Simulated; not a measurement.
# B2Fe4, HSE06: a self-consistent calculation at fixed positions

Program: an electronic-structure code (development build), plane waves with its own PAW datasets. The cell matches entry 1511153 of the Crystallography Open Database, at 1.019 times its volume per atom.

## Input

Lengths are in Å, energies in eV and positions fractional. Keys for the starting density, mixing and convergence are left out.

```yaml
crystal:
  lattice:
    - [-2.5705468, 2.5705468, 2.13784564]
    - [2.5705468, -2.5705468, 2.13784564]
    - [2.5705468, 2.5705468, -2.13784564]
  atoms:
    - { symbol: B, position: [0.25, 0.25, 0.0], spin: 0.0 }
    - { symbol: B, position: [0.75, 0.75, 0.0], spin: 0.0 }
    - { symbol: Fe, position: [0.6661, 0.1661, 0.8322], spin: 4.0 }
    - { symbol: Fe, position: [0.1661, 0.3339, 0.5], spin: 4.0 }
    - { symbol: Fe, position: [0.3339, 0.8339, 0.1678], spin: 4.0 }
    - { symbol: Fe, position: [0.8339, 0.6661, 0.5], spin: 4.0 }
kpoints:
  mp_grid: { grid: [6, 6, 5], shift: [0, 0, 0] }
magnetization:
  spin_polarized: true
scf:
  occupations: { method: methfessel_paxton, width: 0.0453 }
hamiltonian:
  pseudopotentials: { kind: paw }
  xc: hse06
basis:
  ecutwfc: 420
```

## Result

- Free energy: -18229.1166 eV per cell, -3038.1861 eV per atom (its zero depends on the PAW datasets)
- Energy extrapolated to zero smearing: -18229.1167 eV per cell
- Valence electrons: 70
- k-points at the start of the run: 55
- Spin: collinear
- Total spin moment of the cell: about 10.4 μB

Electrons near each atom are the smooth valence density's integral over a sphere (radii in Å: B 1.15, Fe 1.40). The spheres may overlap, only waves up to 11 Å⁻¹ are summed, and the values aren't ionic charges. The spin moments are the program's own, from other spheres that don't overlap.

| Atom | Electrons | Spin moment, μB |
|---|---|---|
| B 1 | 3.12 | -0.25 |
| B 2 | 3.12 | -0.25 |
| Fe 3 | 16.21 | 2.82 |
| Fe 4 | 16.21 | 2.83 |
| Fe 5 | 16.21 | 2.82 |
| Fe 6 | 16.21 | 2.83 |

Long-wave Fourier components of the smooth valence density, as its integral over the cell times exp(-iG·r), in electrons:

| h k l | d, Å | Re | Im |
|---|---|---|---|
| 0 0 1 | 3.635 | -9.26 | 0.00 |
| 1 -1 0 | 3.635 | -9.26 | 0.00 |
| 1 -1 1 | 2.571 | -18.4 | 0.00 |
| 1 -1 -1 | 2.571 | -18.4 | 0.00 |
| 1 1 -1 | 2.138 | 34.2 | 0.00 |
| 1 -2 1 | 2.025 | 25.4 | 0.00 |
| 0 1 1 | 2.025 | 25.4 | 0.00 |
| 0 1 -2 | 2.025 | -25.4 | 0.00 |
| 1 0 1 | 2.025 | -25.4 | 0.00 |
| 1 0 -2 | 2.025 | 25.4 | 0.00 |
| 1 -2 0 | 2.025 | -25.4 | 0.00 |
| 2 -1 0 | 2.025 | 25.4 | 0.00 |
| 2 -1 -1 | 2.025 | -25.4 | 0.00 |
| 1 1 -2 | 1.843 | -8.44 | 0.00 |

This state isn't known to be the ground state.
